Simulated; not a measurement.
# Ga2Ge2Li2, r2SCAN: a self-consistent calculation at fixed positions

Program: an electronic-structure code (development build), plane waves with its own PAW datasets. The cell is a slab in vacuum. It was generated, and needn't be a real material.

## Input

Lengths are in Å, energies in eV and positions fractional. Keys for the starting density, mixing and convergence are left out.

```yaml
crystal:
  lattice:
    - [4.141344, 0.0, 0.0]
    - [0.065555, 6.760492, 0.0]
    - [0.0, 0.0, 11.876728]
  atoms:
    - { symbol: Ga, position: [0.237848, 0.077388, 0.272474] }
    - { symbol: Ga, position: [0.192945, 0.523921, 0.060187] }
    - { symbol: Ge, position: [0.25127, 0.465242, 0.262851] }
    - { symbol: Ge, position: [0.205832, 0.916727, 0.063753] }
    - { symbol: Li, position: [0.715406, 0.213386, 0.151211] }
    - { symbol: Li, position: [0.759158, 0.746022, 0.142811] }
kpoints:
  mp_grid: { grid: [4, 3, 1], shift: [0.5, 0.0, 0.0] }
magnetization:
  spin_polarized: false
scf:
  occupations: { method: fermi_dirac, width: 0.1183 }
  lower_state_search: "off"
hamiltonian:
  pseudopotentials: { kind: paw }
  xc: r2scan
basis:
  ecutwfc: 500
```

## Result

- Free energy: -16593.5198 eV per cell, -2765.5866 eV per atom (its zero depends on the PAW datasets)
- Energy extrapolated to zero smearing: -16593.4342 eV per cell
- Valence electrons: 60
- k-points at the start of the run: 6
- Spin: not polarised

Electrons near each atom are the smooth valence density's integral over a sphere (radii in Å: Ga 1.40, Ge 1.40, Li 1.40). The spheres may overlap, only waves up to 11 Å⁻¹ are summed, and the values aren't ionic charges.

| Atom | Electrons |
|---|---|
| Ga 1 | 11.75 |
| Ga 2 | 11.85 |
| Ge 3 | 12.69 |
| Ge 4 | 12.70 |
| Li 5 | 2.57 |
| Li 6 | 2.74 |

Long-wave Fourier components of the smooth valence density, as its integral over the cell times exp(-iG·r), in electrons:

| h k l | d, Å | Re | Im |
|---|---|---|---|
| 0 0 1 | 11.877 | 24.8 | -40.5 |
| 0 1 0 | 6.761 | -2.16 | -0.04 |
| 0 0 2 | 5.938 | -7.71 | -16.5 |
| 0 1 1 | 5.875 | -5.80 | 10.2 |
| 0 1 -1 | 5.875 | 4.20 | 6.89 |
| 0 1 2 | 4.462 | 8.31 | 13.2 |
| 0 1 -2 | 4.462 | -6.13 | 12.3 |
| 1 0 0 | 4.141 | 7.14 | -38.0 |
| 0 0 3 | 3.959 | 11.1 | -1.11 |
| 1 0 1 | 3.910 | -19.6 | -16.8 |
| 1 0 -1 | 3.910 | 31.3 | -10.9 |
| 1 1 0 | 3.547 | -0.83 | 4.57 |
| 1 -1 0 | 3.516 | 0.24 | 0.20 |
| 0 1 3 | 3.416 | 12.7 | -1.60 |

This state isn't known to be the ground state.
